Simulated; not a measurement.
# Ce2P4O12H4, a composed functional +U: a self-consistent calculation at fixed positions

Program: an electronic-structure code (development build), plane waves with its own PAW datasets. The cell is strained, with displaced atoms. It was generated, and needn't be a real material.

## Input

Lengths are in Å, energies in eV and positions fractional. Keys for the starting density, mixing and convergence are left out.

```yaml
crystal:
  lattice:
    - [2.7634, 4.798259, -0.003743]
    - [-2.767833, 4.800818, 0.004083]
    - [-0.015442, 0.000388, 10.895007]
  atoms:
    - { symbol: Ce, position: [0.00201, 0.993995, 0.248903], spin: 1.0 }
    - { symbol: Ce, position: [0.993261, 0.008301, 0.751551], spin: 1.0 }
    - { symbol: P, position: [0.670139, 0.661025, 0.097443] }
    - { symbol: P, position: [0.668817, 0.664715, 0.600007] }
    - { symbol: P, position: [0.329276, 0.333022, 0.400407] }
    - { symbol: P, position: [0.333677, 0.336822, 0.899472] }
    - { symbol: O, position: [0.814, 0.814814, 0.138164] }
    - { symbol: O, position: [0.812286, 0.814078, 0.63902] }
    - { symbol: O, position: [0.379796, 0.809824, 0.138742] }
    - { symbol: O, position: [0.368563, 0.811555, 0.638801] }
    - { symbol: O, position: [0.810509, 0.376262, 0.138964] }
    - { symbol: O, position: [0.810866, 0.38077, 0.63727] }
    - { symbol: O, position: [0.624647, 0.187875, 0.364037] }
    - { symbol: O, position: [0.630206, 0.187571, 0.861446] }
    - { symbol: O, position: [0.190381, 0.187189, 0.364175] }
    - { symbol: O, position: [0.178269, 0.186521, 0.86279] }
    - { symbol: O, position: [0.182902, 0.627425, 0.358803] }
    - { symbol: O, position: [0.191061, 0.621839, 0.861633] }
    - { symbol: H, position: [0.669353, 0.665196, 0.469837] }
    - { symbol: H, position: [0.664708, 0.663175, 0.969753] }
    - { symbol: H, position: [0.331798, 0.332397, 0.030678] }
    - { symbol: H, position: [0.330816, 0.330007, 0.528157] }
kpoints:
  mp_grid: { grid: [4, 4, 2], shift: [0.5, 0.5, 0.5] }
magnetization:
  spin_polarized: true
scf:
  occupations: { method: fermi_dirac }
hamiltonian:
  pseudopotentials: { kind: paw }
  xc:
    exchange: { pbe: { weight: 1.0, kappa: 0.792, mu: 0.1803 } }
    correlation: pbesol
  hubbard:
    projectors: all-electron-ortho-atomic
    sites: [{ species: Ce, l: f, u_eff: 4.37 }]
basis:
  ecutwfc: 420
```

## Result

- Free energy: -22956.4998 eV per cell, -1043.4773 eV per atom (its zero depends on the PAW datasets)
- Energy extrapolated to zero smearing: -22956.4998 eV per cell
- Valence electrons: 120
- k-points at the start of the run: 16
- Spin: collinear, with every site's spin moment under 0.01 μB

Electrons near each atom are the smooth valence density's integral over a sphere (radii in Å: Ce 1.40, P 1.39, O 0.95, H 0.66). The spheres may overlap, only waves up to 11 Å⁻¹ are summed, and the values aren't ionic charges.

| Atom | Electrons |
|---|---|
| Ce 1 | 9.51 |
| Ce 2 | 9.56 |
| P 3 | 9.89 |
| P 4 | 9.92 |
| P 5 | 10.03 |
| P 6 | 9.67 |
| O 7 | 5.98 |
| O 8 | 6.00 |
| O 9 | 6.01 |
| O 10 | 5.96 |
| O 11 | 6.04 |
| O 12 | 6.06 |
| O 13 | 5.99 |
| O 14 | 6.00 |
| O 15 | 6.05 |
| O 16 | 5.95 |
| O 17 | 6.00 |
| O 18 | 6.05 |
| H 19 | 0.77 |
| H 20 | 0.79 |
| H 21 | 0.76 |
| H 22 | 0.79 |

Long-wave Fourier components of the smooth valence density, as its integral over the cell times exp(-iG·r), in electrons:

| h k l | d, Å | Re | Im |
|---|---|---|---|
| 0 0 1 | 10.895 | 0.12 | 0.06 |
| 0 0 2 | 5.447 | -20.1 | 0.11 |
| 1 1 0 | 4.800 | 9.39 | -0.02 |
| 0 1 0 | 4.794 | 8.56 | 0.00 |
| 1 0 0 | 4.791 | 9.37 | 0.44 |
| 0 1 1 | 4.392 | 0.57 | 0.05 |
| 1 1 1 | 4.392 | 1.12 | 0.30 |
| 1 1 -1 | 4.392 | 0.08 | -0.67 |
| 1 0 -1 | 4.389 | 0.57 | -0.01 |
| 0 1 -1 | 4.384 | -0.71 | 0.16 |
| 1 0 1 | 4.381 | -0.29 | 0.49 |
| 0 0 3 | 3.632 | -0.34 | -0.11 |
| 0 1 2 | 3.603 | 14.3 | -0.23 |
| 1 0 -2 | 3.602 | -43.1 | -0.40 |

This state isn't known to be the ground state. An open f shell has many self-consistent states, and a run often ends in a higher one.
